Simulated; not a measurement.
# ZnN2Cl2, PBE0: a self-consistent calculation at fixed positions

Program: an electronic-structure code (development build), plane waves with its own PAW datasets. The cell is a known structure type with other elements put in, at an estimated volume. It was generated, and needn't be a real material.

## Input

Lengths are in Å, energies in eV and positions fractional. Keys for the starting density, mixing and convergence are left out.

```yaml
crystal:
  lattice:
    - [3.929987, 3.983212, 0.0]
    - [3.929987, -3.983212, 0.0]
    - [0.0, 0.0, -3.805317]
  atoms:
    - { symbol: Zn, position: [0.0, 0.0, 0.0] }
    - { symbol: "N", position: [0.25, 0.75, 0.0] }
    - { symbol: "N", position: [0.75, 0.25, 0.0] }
    - { symbol: Cl, position: [0.226, 0.226, 0.5] }
    - { symbol: Cl, position: [0.774, 0.774, 0.5] }
kpoints:
  mp_grid: { grid: [2, 2, 3], shift: [0, 0, 0] }
magnetization:
  spin_polarized: false
scf:
  occupations: { method: fermi_dirac }
hamiltonian:
  pseudopotentials: { kind: paw }
  xc: pbe0
basis:
  ecutwfc: 420
```

## Result

The hybrid ran on the mesh above. Its free energy and density were then corrected to a 3×3×5 mesh, by adding the change that a PBE run showed between the two meshes.

- Free energy: -6234.1768 eV per cell, -1246.8354 eV per atom (its zero depends on the PAW datasets)
- Valence electrons: 36
- k-points at the start of the run: 6
- Spin: not polarised

Electrons near each atom are the smooth valence density's integral over a sphere (radii in Å: Zn 1.40, N 1.02, Cl 1.28). The spheres may overlap, only waves up to 11 Å⁻¹ are summed, and the values aren't ionic charges.

| Atom | Electrons |
|---|---|
| Zn 1 | 11.44 |
| N 2 | 4.09 |
| N 3 | 4.09 |
| Cl 4 | 6.07 |
| Cl 5 | 6.07 |

Long-wave Fourier components of the smooth valence density, as its integral over the cell times exp(-iG·r), in electrons:

| h k l | d, Å | Re | Im |
|---|---|---|---|
| 0 1 0 | 5.595 | 12.1 | 0.00 |
| 1 0 0 | 5.595 | 12.1 | 0.00 |
| 1 -1 0 | 3.983 | 11.6 | 0.00 |
| 1 1 0 | 3.930 | 8.35 | 0.00 |
| 0 0 1 | 3.805 | 7.46 | 0.00 |
| 0 1 1 | 3.147 | 7.40 | 0.00 |
| 0 1 -1 | 3.147 | 7.40 | 0.00 |
| 1 0 1 | 3.147 | 7.40 | 0.00 |
| 1 0 -1 | 3.147 | 7.40 | 0.00 |
| 0 2 0 | 2.797 | -3.69 | 0.00 |
| 2 0 0 | 2.797 | -3.69 | 0.00 |
| 1 -1 1 | 2.752 | -3.51 | 0.00 |
| 1 -1 -1 | 2.752 | -3.51 | 0.00 |
| 1 1 1 | 2.734 | 19.6 | 0.00 |

This state isn't known to be the ground state.
